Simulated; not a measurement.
# Ni2O8Cr4, a composed functional: a self-consistent calculation at fixed positions

Program: an electronic-structure code (development build), plane waves with its own PAW datasets. The cell is disordered. It was generated, and needn't be a real material.

## Input

Lengths are in Å, energies in eV and positions fractional. Keys for the starting density, mixing and convergence are left out.

```yaml
crystal:
  lattice:
    - [5.221997, 0.459676, 0.178377]
    - [0.413238, 5.232, -1.483522]
    - [-1.72905, -0.727547, 5.94483]
  atoms:
    - { symbol: Ni, position: [0.844611, 0.755429, 0.906436] }
    - { symbol: Ni, position: [0.111329, 0.286465, 0.199832] }
    - { symbol: O, position: [0.12701, 0.816468, 0.237901] }
    - { symbol: O, position: [0.991934, 0.698316, 0.405308] }
    - { symbol: O, position: [0.017328, 0.129283, 0.424916] }
    - { symbol: O, position: [0.402922, 0.933819, 0.472335] }
    - { symbol: O, position: [0.172008, 0.490514, 0.996593] }
    - { symbol: O, position: [0.280147, 0.88256, 0.048975] }
    - { symbol: O, position: [0.584462, 0.151097, 0.941861] }
    - { symbol: O, position: [0.72592, 0.732724, 0.544993] }
    - { symbol: Cr, position: [0.21979, 0.513987, 0.666524] }
    - { symbol: Cr, position: [0.599227, 0.594969, 0.145894] }
    - { symbol: Cr, position: [0.167937, 0.045173, 0.757321] }
    - { symbol: Cr, position: [0.688952, 0.262226, 0.618089] }
kpoints:
  mp_grid: { grid: [4, 4, 3], shift: [0.5, 0.0, 0.5] }
magnetization:
  spin_polarized: false
scf:
  occupations: { method: fermi_dirac, width: 0.0352 }
  lower_state_search: "off"
hamiltonian:
  pseudopotentials: { kind: paw }
  xc: { exchange: r2scan, correlation: pbesol }
basis:
  ecutwfc: 500
```

## Result

- Free energy: -29773.0302 eV per cell, -2126.6450 eV per atom (its zero depends on the PAW datasets)
- Energy extrapolated to zero smearing: -29772.9929 eV per cell
- Valence electrons: 140
- k-points at the start of the run: 24
- Spin: not polarised

Electrons near each atom are the smooth valence density's integral over a sphere (radii in Å: Ni 1.38, O 0.95, Cr 1.40). The spheres may overlap, only waves up to 11 Å⁻¹ are summed, and the values aren't ionic charges.

| Atom | Electrons |
|---|---|
| Ni 1 | 17.41 |
| Ni 2 | 17.43 |
| O 3 | 5.48 |
| O 4 | 5.56 |
| O 5 | 5.58 |
| O 6 | 5.47 |
| O 7 | 5.60 |
| O 8 | 5.56 |
| O 9 | 5.47 |
| O 10 | 5.47 |
| Cr 11 | 13.08 |
| Cr 12 | 12.86 |
| Cr 13 | 13.10 |
| Cr 14 | 12.86 |

Long-wave Fourier components of the smooth valence density, as the integral over the cell of the density times exp(-iG·r), in electrons:

| h k l | d, Å | Re | Im |
|---|---|---|---|
| 0 0 1 | 5.601 | 7.93 | 4.92 |
| 1 0 0 | 5.065 | 21.2 | -10.2 |
| 0 1 0 | 5.008 | -3.98 | 5.30 |
| 0 1 -1 | 4.697 | -3.21 | 3.93 |
| 1 0 -1 | 4.236 | 8.53 | 4.43 |
| 1 1 -1 | 3.931 | 10.7 | -3.05 |
| 1 1 0 | 3.667 | -11.0 | -4.79 |
| 1 -1 0 | 3.464 | 14.8 | -3.81 |
| 1 0 1 | 3.410 | -5.78 | -3.89 |
| 0 1 1 | 3.192 | -5.23 | 16.4 |
| 1 -1 1 | 3.102 | 25.5 | -8.99 |
| 0 1 -2 | 2.954 | 21.7 | -4.60 |
| 1 1 -2 | 2.901 | 7.47 | 28.1 |
| 1 -1 -1 | 2.812 | 2.02 | 2.41 |

This state isn't known to be the ground state. Spin polarisation was switched off, and a magnetic state may lie much lower.
